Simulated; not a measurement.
# HgSbF6, a composed functional: a self-consistent calculation at fixed positions

Program: an electronic-structure code (development build), plane waves with its own PAW datasets. The cell is a known structure type with other elements put in, at an estimated volume, with no exact symmetry. It was generated, and needn't be a real material.

## Input

Lengths are in Å, energies in eV and positions fractional. Keys for the starting density, mixing and convergence are left out.

```yaml
crystal:
  lattice:
    - [0.03379432, 5.96337821, 0.08536717]
    - [6.05633096, 0.03379432, -0.01433551]
    - [3.05599884, 2.93346091, -4.63297915]
  atoms:
    - { symbol: Hg, position: [0.99631, 0.000824, 0.002351] }
    - { symbol: Sb, position: [0.497772, 0.492546, 0.00633] }
    - { symbol: F, position: [0.238251, 0.249737, 0.000435] }
    - { symbol: F, position: [0.247685, 0.751537, 0.999726] }
    - { symbol: F, position: [0.765209, 0.766286, 0.998604] }
    - { symbol: F, position: [0.759865, 0.249019, 0.993265] }
    - { symbol: F, position: [0.217566, 0.217783, 0.566618] }
    - { symbol: F, position: [0.794396, 0.78453, 0.431615] }
kpoints:
  mp_grid: { grid: [4, 4, 4], shift: [0.5, 0.0, 0.5] }
magnetization:
  spin_polarized: false
scf:
  occupations: { method: fermi_dirac }
  lower_state_search: "off"
hamiltonian:
  pseudopotentials: { kind: paw }
  xc: { exchange: { b88: 0.51, rpw86: 0.49 }, correlation: vwn5 }
basis:
  ecutwfc: 420
```

## Result

- Free energy: -25475.6343 eV per cell, -3184.4543 eV per atom (its zero depends on the PAW datasets)
- Energy extrapolated to zero smearing: -25475.6023 eV per cell
- Valence electrons: 77
- k-points at the start of the run: 32
- Spin: not polarised

Electrons near each atom are the smooth valence density's integral over a sphere (radii in Å: Hg 1.40, Sb 1.40, F 0.96). The spheres may overlap, only waves up to 11 Å⁻¹ are summed, and the values aren't ionic charges.

| Atom | Electrons |
|---|---|
| Hg 1 | 18.90 |
| Sb 2 | 12.62 |
| F 3 | 6.71 |
| F 4 | 6.71 |
| F 5 | 6.71 |
| F 6 | 6.73 |
| F 7 | 6.67 |
| F 8 | 6.68 |

Long-wave Fourier components of the smooth valence density, as its integral over the cell times exp(-iG·r), in electrons:

| h k l | d, Å | Re | Im |
|---|---|---|---|
| 0 1 1 | 5.092 | 8.51 | -0.41 |
| 1 0 0 | 5.090 | 9.50 | 0.08 |
| 0 1 0 | 5.069 | 8.27 | -0.65 |
| 1 0 1 | 4.961 | 8.35 | 0.34 |
| 0 0 1 | 4.667 | 40.9 | -0.42 |
| 1 1 1 | 4.273 | 38.7 | 0.44 |
| 1 -1 0 | 4.224 | 38.4 | 0.47 |
| 1 1 0 | 3.178 | 11.9 | 1.64 |
| 1 -1 -1 | 3.169 | 11.8 | 1.89 |
| 1 1 2 | 3.125 | 11.5 | 0.84 |
| 1 -1 1 | 3.096 | 11.2 | 0.24 |
| 0 2 1 | 3.028 | 10.2 | 0.92 |
| 2 0 1 | 2.981 | 10.1 | -0.01 |
| 1 0 -1 | 2.791 | -1.59 | 0.24 |

This state isn't known to be the ground state.
